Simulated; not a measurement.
# CuCd2PO8, revPBE: a self-consistent calculation at fixed positions

Program: an electronic-structure code (development build), plane waves with its own PAW datasets. The cell is a crystal's, with a point defect. It was generated, and needn't be a real material.

## Input

Lengths are in Å, energies in eV and positions fractional. Keys for the starting density, mixing and convergence are left out.

```yaml
crystal:
  lattice:
    - [4.807092, -0.025623, -0.079669]
    - [1.891022, 5.102333, -0.005355]
    - [0.314154, 1.770028, 6.422108]
  atoms:
    - { symbol: Cu, position: [0.968382, 0.996188, 0.000374] }
    - { symbol: Cd, position: [0.263348, 0.271013, 0.314596] }
    - { symbol: Cd, position: [0.705439, 0.732919, 0.67834] }
    - { symbol: P, position: [0.59638, 0.690259, 0.219155] }
    - { symbol: O, position: [0.836941, 0.357443, 0.326406] }
    - { symbol: O, position: [0.212633, 0.619867, 0.663965] }
    - { symbol: O, position: [0.327023, 0.67054, 0.163775] }
    - { symbol: O, position: [0.713626, 0.305668, 0.843156] }
    - { symbol: O, position: [0.210705, 0.244515, 0.984373] }
    - { symbol: O, position: [0.752238, 0.777214, 0.005939] }
    - { symbol: O, position: [0.374104, 0.142864, 0.658692] }
    - { symbol: O, position: [0.646579, 0.860262, 0.346894] }
kpoints:
  mp_grid: { grid: [4, 4, 3], shift: [0.5, 0.5, 0.5] }
magnetization:
  spin_polarized: false
scf:
  occupations: { method: fermi_dirac }
  lower_state_search: "off"
hamiltonian:
  pseudopotentials: { kind: paw }
  xc: revpbe
basis:
  ecutwfc: 420
```

## Result

- Free energy: -28442.2592 eV per cell, -2370.1883 eV per atom (its zero depends on the PAW datasets)
- Energy extrapolated to zero smearing: -28442.0592 eV per cell
- Valence electrons: 112
- k-points at the start of the run: 24
- Spin: not polarised

Electrons near each atom are the smooth valence density's integral over a sphere (radii in Å: Cu 1.40, Cd 1.40, P 1.39, O 0.95). The spheres may overlap, only waves up to 11 Å⁻¹ are summed, and the values aren't ionic charges.

| Atom | Electrons |
|---|---|
| Cu 1 | 19.18 |
| Cd 2 | 18.89 |
| Cd 3 | 18.68 |
| P 4 | 9.59 |
| O 5 | 5.73 |
| O 6 | 5.26 |
| O 7 | 6.05 |
| O 8 | 5.40 |
| O 9 | 5.32 |
| O 10 | 5.86 |
| O 11 | 5.31 |
| O 12 | 5.95 |

Long-wave Fourier components of the smooth valence density, as its integral over the cell times exp(-iG·r), in electrons:

| h k l | d, Å | Re | Im |
|---|---|---|---|
| 0 0 1 | 6.417 | 8.88 | -3.85 |
| 0 1 0 | 4.922 | 7.74 | 2.29 |
| 0 1 1 | 4.544 | -1.64 | 1.57 |
| 1 0 0 | 4.507 | 2.70 | 4.92 |
| 1 1 0 | 4.109 | -20.7 | -2.22 |
| 1 0 -1 | 3.810 | 37.4 | 5.09 |
| 1 1 1 | 3.753 | 24.8 | 4.59 |
| 1 0 1 | 3.577 | -0.09 | 2.17 |
| 0 1 -1 | 3.477 | 31.7 | -1.49 |
| 1 1 -1 | 3.228 | 25.6 | 1.67 |
| 0 0 2 | 3.209 | -8.24 | -0.96 |
| 0 1 2 | 3.099 | 49.6 | 1.70 |
| 1 -1 0 | 2.865 | 36.8 | 10.8 |
| 1 -1 -1 | 2.836 | 2.73 | 4.24 |

This state isn't known to be the ground state.
